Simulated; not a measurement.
# O2LiCr, PBE: a self-consistent calculation at fixed positions

Program: an electronic-structure code (development build), plane waves with its own PAW datasets. The cell is strained, with displaced atoms. It was generated, and needn't be a real material.

## Input

Lengths are in Å, energies in eV and positions fractional. Keys for the starting density, mixing and convergence are left out.

```yaml
crystal:
  lattice:
    - [2.831567, -0.035976, 0.016815]
    - [-1.446939, 2.478248, -0.018524]
    - [0.048653, -1.659539, 4.689151]
  atoms:
    - { symbol: O, position: [0.222999, 0.486597, 0.734001] }
    - { symbol: O, position: [0.685497, 0.482171, 0.267296] }
    - { symbol: Li, position: [0.048578, 0.05298, 0.025975] }
    - { symbol: Cr, position: [0.512398, 0.977086, 0.496609] }
kpoints:
  mp_grid: { grid: [7, 8, 4], shift: [0.5, 0.0, 0.5] }
magnetization:
  spin_polarized: false
scf:
  occupations: { method: gaussian, width: 0.1005 }
  lower_state_search: "off"
hamiltonian:
  pseudopotentials: { kind: paw }
  xc: pbe
basis:
  ecutwfc: 420
```

## Result

- Free energy: -4719.1477 eV per cell, -1179.7869 eV per atom (its zero depends on the PAW datasets)
- Energy extrapolated to zero smearing: -4719.1340 eV per cell
- Valence electrons: 29
- k-points at the start of the run: 112
- Spin: not polarised

Electrons near each atom are the smooth valence density's integral over a sphere (radii in Å: O 0.95, Li 1.40, Cr 1.40). The spheres may overlap, only waves up to 11 Å⁻¹ are summed, and the values aren't ionic charges.

| Atom | Electrons |
|---|---|
| O 1 | 5.76 |
| O 2 | 5.83 |
| Li 3 | 3.97 |
| Cr 4 | 14.64 |

Long-wave Fourier components of the smooth valence density, as the integral over the cell of the density times exp(-iG·r), in electrons:

| h k l | d, Å | Re | Im |
|---|---|---|---|
| 0 0 1 | 4.682 | -10.3 | -0.61 |
| 1 -1 0 | 2.437 | -5.37 | 1.95 |
| 0 1 -1 | 2.426 | -5.38 | -1.19 |
| 1 0 0 | 2.394 | -7.14 | -0.15 |
| 1 -1 1 | 2.350 | 2.01 | -3.17 |
| 0 0 2 | 2.341 | 2.09 | -0.14 |
| 0 1 0 | 2.316 | 1.92 | -0.16 |
| 1 0 -1 | 2.290 | 2.47 | -3.03 |
| 0 1 -2 | 2.022 | 14.1 | 1.30 |
| 1 -1 -1 | 2.013 | 13.8 | -0.18 |
| 1 0 1 | 2.002 | 13.7 | 0.64 |
| 1 -1 2 | 1.873 | -4.15 | 0.80 |
| 0 1 1 | 1.843 | -4.25 | -1.62 |
| 1 0 -2 | 1.831 | -2.87 | 1.24 |

This state isn't known to be the ground state. Spin polarisation was switched off, and a magnetic state may lie much lower.
